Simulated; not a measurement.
# GaAs, r2SCAN: a self-consistent calculation at fixed positions

Program: an electronic-structure code (development build), plane waves with its own PAW datasets. The cell matches entry 9008845 of the Crystallography Open Database, at 1.045 times its volume per atom.

## Input

Lengths are in Å, energies in eV and positions fractional. Keys for the starting density, mixing and convergence are left out.

```yaml
crystal:
  lattice:
    - [0.0, 2.868641, 2.868641]
    - [2.868641, 0.0, 2.868641]
    - [2.868641, 2.868641, 0.0]
  atoms:
    - { symbol: Ga, position: [0.0, 0.0, 0.0] }
    - { symbol: As, position: [0.25, 0.25, 0.25] }
kpoints:
  mp_grid: { grid: [5, 5, 5], shift: [0.0, 0.0, 0.0] }
magnetization:
  spin_polarized: false
scf:
  occupations: { method: fermi_dirac }
  lower_state_search: "off"
hamiltonian:
  pseudopotentials: { kind: paw }
  xc: r2scan
basis:
  ecutwfc: 500
```

## Result

- Free energy: -8655.6901 eV per cell, -4327.8450 eV per atom (its zero depends on the PAW datasets)
- Energy extrapolated to zero smearing: -8655.6896 eV per cell
- Valence electrons: 28
- k-points at the start of the run: 10
- Spin: not polarised

Electrons near each atom are the smooth valence density's integral over a sphere (radii in Å: Ga 1.40, As 1.40). The spheres may overlap, only waves up to 11 Å⁻¹ are summed, and the values aren't ionic charges.

| Atom | Electrons |
|---|---|
| Ga 1 | 12.08 |
| As 2 | 14.19 |

Long-wave Fourier components of the smooth valence density, as its integral over the cell times exp(-iG·r), in electrons:

| h k l | d, Å | Re | Im |
|---|---|---|---|
| 0 0 1 | 3.312 | 9.53 | -10.7 |
| 0 1 0 | 3.312 | 9.53 | -10.7 |
| 1 0 0 | 3.312 | 9.53 | -10.7 |
| 1 1 1 | 3.312 | 9.53 | 10.7 |
| 0 1 1 | 2.869 | -0.94 | 0.00 |
| 1 0 1 | 2.869 | -0.94 | 0.00 |
| 1 1 0 | 2.869 | -0.94 | 0.00 |
| 0 1 -1 | 2.028 | 14.2 | 0.00 |
| 1 0 -1 | 2.028 | 14.2 | 0.00 |
| 1 1 2 | 2.028 | 14.2 | 0.00 |
| 1 2 1 | 2.028 | 14.2 | 0.00 |
| 1 -1 0 | 2.028 | 14.2 | 0.00 |
| 2 1 1 | 2.028 | 14.2 | 0.00 |
| 0 1 2 | 1.730 | 6.11 | 6.02 |

This state isn't known to be the ground state.
